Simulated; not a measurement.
# Pt4Ca4Au4, a composed functional: a self-consistent calculation at fixed positions

Program: an electronic-structure code (development build), plane waves with its own PAW datasets. The cell is a known structure type with other elements put in, at an estimated volume. It was generated, and needn't be a real material.

## Input

Lengths are in Å, energies in eV and positions fractional. Keys for the starting density, mixing and convergence are left out.

```yaml
crystal:
  lattice:
    - [7.098496, 0.0, 0.0]
    - [0.0, 4.417569, 0.0]
    - [0.0, 0.0, 8.071631]
  atoms:
    - { symbol: Pt, position: [0.1618, 0.25, 0.06539] }
    - { symbol: Pt, position: [0.3382, 0.75, 0.56539] }
    - { symbol: Pt, position: [0.6618, 0.25, 0.43461] }
    - { symbol: Pt, position: [0.8382, 0.75, 0.93461] }
    - { symbol: Ca, position: [0.0209, 0.25, 0.6858] }
    - { symbol: Ca, position: [0.4791, 0.75, 0.1858] }
    - { symbol: Ca, position: [0.5209, 0.25, 0.8142] }
    - { symbol: Ca, position: [0.9791, 0.75, 0.3142] }
    - { symbol: Au, position: [0.27457, 0.25, 0.38338] }
    - { symbol: Au, position: [0.22543, 0.75, 0.88338] }
    - { symbol: Au, position: [0.77457, 0.25, 0.11662] }
    - { symbol: Au, position: [0.72543, 0.75, 0.61662] }
kpoints:
  mp_grid: { grid: [3, 4, 3], shift: [0.5, 0.5, 0.5] }
magnetization:
  spin_polarized: false
scf:
  occupations: { method: cold, width: 0.0363 }
  lower_state_search: "off"
hamiltonian:
  pseudopotentials: { kind: paw }
  xc: { exchange: r2scan, correlation: pbe }
basis:
  ecutwfc: 500
```

## Result

- Free energy: -110080.6164 eV per cell, -9173.3847 eV per atom (its zero depends on the PAW datasets)
- Energy extrapolated to zero smearing: -110080.6157 eV per cell
- Valence electrons: 188
- k-points at the start of the run: 8
- Spin: not polarised

Electrons near each atom are the smooth valence density's integral over a sphere (radii in Å: Pt 1.40, Ca 1.40, Au 1.40). The spheres may overlap, only waves up to 11 Å⁻¹ are summed, and the values aren't ionic charges.

| Atom | Electrons |
|---|---|
| Pt 1 | 16.99 |
| Pt 2 | 16.99 |
| Pt 3 | 16.99 |
| Pt 4 | 16.99 |
| Ca 5 | 8.42 |
| Ca 6 | 8.42 |
| Ca 7 | 8.42 |
| Ca 8 | 8.42 |
| Au 9 | 17.99 |
| Au 10 | 17.99 |
| Au 11 | 17.99 |
| Au 12 | 17.99 |

Long-wave Fourier components of the smooth valence density, as its integral over the cell times exp(-iG·r), in electrons:

| h k l | d, Å | Re | Im |
|---|---|---|---|
| 1 0 1 | 5.330 | 24.5 | 0.00 |
| 1 0 -1 | 5.330 | 24.5 | 0.00 |
| 0 0 2 | 4.036 | 23.8 | 0.00 |
| 0 1 1 | 3.875 | -34.2 | 0.00 |
| 0 1 -1 | 3.875 | 34.2 | 0.00 |
| 2 0 0 | 3.549 | -49.1 | 0.00 |
| 1 0 2 | 3.508 | 18.7 | 0.00 |
| 1 0 -2 | 3.508 | -18.7 | 0.00 |
| 1 1 1 | 3.401 | 1.48 | 0.00 |
| 1 1 -1 | 3.401 | 1.48 | 0.00 |
| 1 -1 1 | 3.401 | -1.48 | 0.00 |
| 1 -1 -1 | 3.401 | -1.48 | 0.00 |
| 2 0 1 | 3.249 | -0.91 | 0.00 |
| 2 0 -1 | 3.249 | 0.91 | 0.00 |

This state isn't known to be the ground state.
